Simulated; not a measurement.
# In2Ag2Te4, PBE: a self-consistent calculation at fixed positions

Program: an electronic-structure code (development build), plane waves with its own PAW datasets. The cell is a known structure type with other elements put in, at an estimated volume. It was generated, and needn't be a real material.

## Input

Lengths are in Å, energies in eV and positions fractional. Keys for the starting density, mixing and convergence are left out.

```yaml
crystal:
  lattice:
    - [0.0, 6.58362, 0.0]
    - [6.58362, 0.0, 0.0]
    - [3.29181, 3.29181, -6.185215]
  atoms:
    - { symbol: In, position: [0.5, 0.5, 0.0] }
    - { symbol: In, position: [0.25, 0.75, 0.5] }
    - { symbol: Ag, position: [0.0, 0.0, 0.0] }
    - { symbol: Ag, position: [0.75, 0.25, 0.5] }
    - { symbol: Te, position: [0.375, 0.385, 0.75] }
    - { symbol: Te, position: [0.615, 0.125, 0.25] }
    - { symbol: Te, position: [0.875, 0.865, 0.75] }
    - { symbol: Te, position: [0.135, 0.625, 0.25] }
kpoints:
  mp_grid: { grid: [3, 3, 3], shift: [0.0, 0.0, 0.0] }
magnetization:
  spin_polarized: false
scf:
  occupations: { method: fermi_dirac, width: 0.0204 }
  lower_state_search: "off"
hamiltonian:
  pseudopotentials: { kind: paw }
  xc: pbe
basis:
  ecutwfc: 420
```

## Result

- Free energy: -54298.6710 eV per cell, -6787.3339 eV per atom (its zero depends on the PAW datasets)
- Energy extrapolated to zero smearing: -54298.6710 eV per cell
- Valence electrons: 128
- k-points at the start of the run: 6
- Spin: not polarised

Electrons near each atom are the smooth valence density's integral over a sphere (radii in Å: In 1.40, Ag 1.40, Te 1.40). The spheres may overlap, only waves up to 11 Å⁻¹ are summed, and the values aren't ionic charges.

| Atom | Electrons |
|---|---|
| In 1 | 11.51 |
| In 2 | 11.51 |
| Ag 3 | 18.00 |
| Ag 4 | 18.00 |
| Te 5 | 14.17 |
| Te 6 | 14.17 |
| Te 7 | 14.17 |
| Te 8 | 14.17 |

Long-wave Fourier components of the smooth valence density, as its integral over the cell times exp(-iG·r), in electrons:

| h k l | d, Å | Re | Im |
|---|---|---|---|
| 0 1 0 | 5.812 | 4.79 | -4.79 |
| 0 1 1 | 5.812 | 4.79 | 4.79 |
| 1 0 0 | 5.812 | 4.79 | 4.79 |
| 1 0 1 | 5.812 | 4.79 | -4.79 |
| 1 1 0 | 3.720 | 46.5 | 44.2 |
| 1 1 2 | 3.720 | 46.5 | -44.2 |
| 1 -1 1 | 3.720 | 46.5 | 44.2 |
| 1 -1 -1 | 3.720 | 46.5 | -44.2 |
| 0 1 2 | 3.495 | 6.47 | -6.47 |
| 0 1 -1 | 3.495 | 6.47 | 6.47 |
| 1 0 2 | 3.495 | 6.47 | 6.47 |
| 1 0 -1 | 3.495 | 6.47 | -6.47 |
| 0 2 1 | 3.292 | 2.73 | 0.00 |
| 2 0 1 | 3.292 | 2.73 | 0.00 |

This state isn't known to be the ground state.
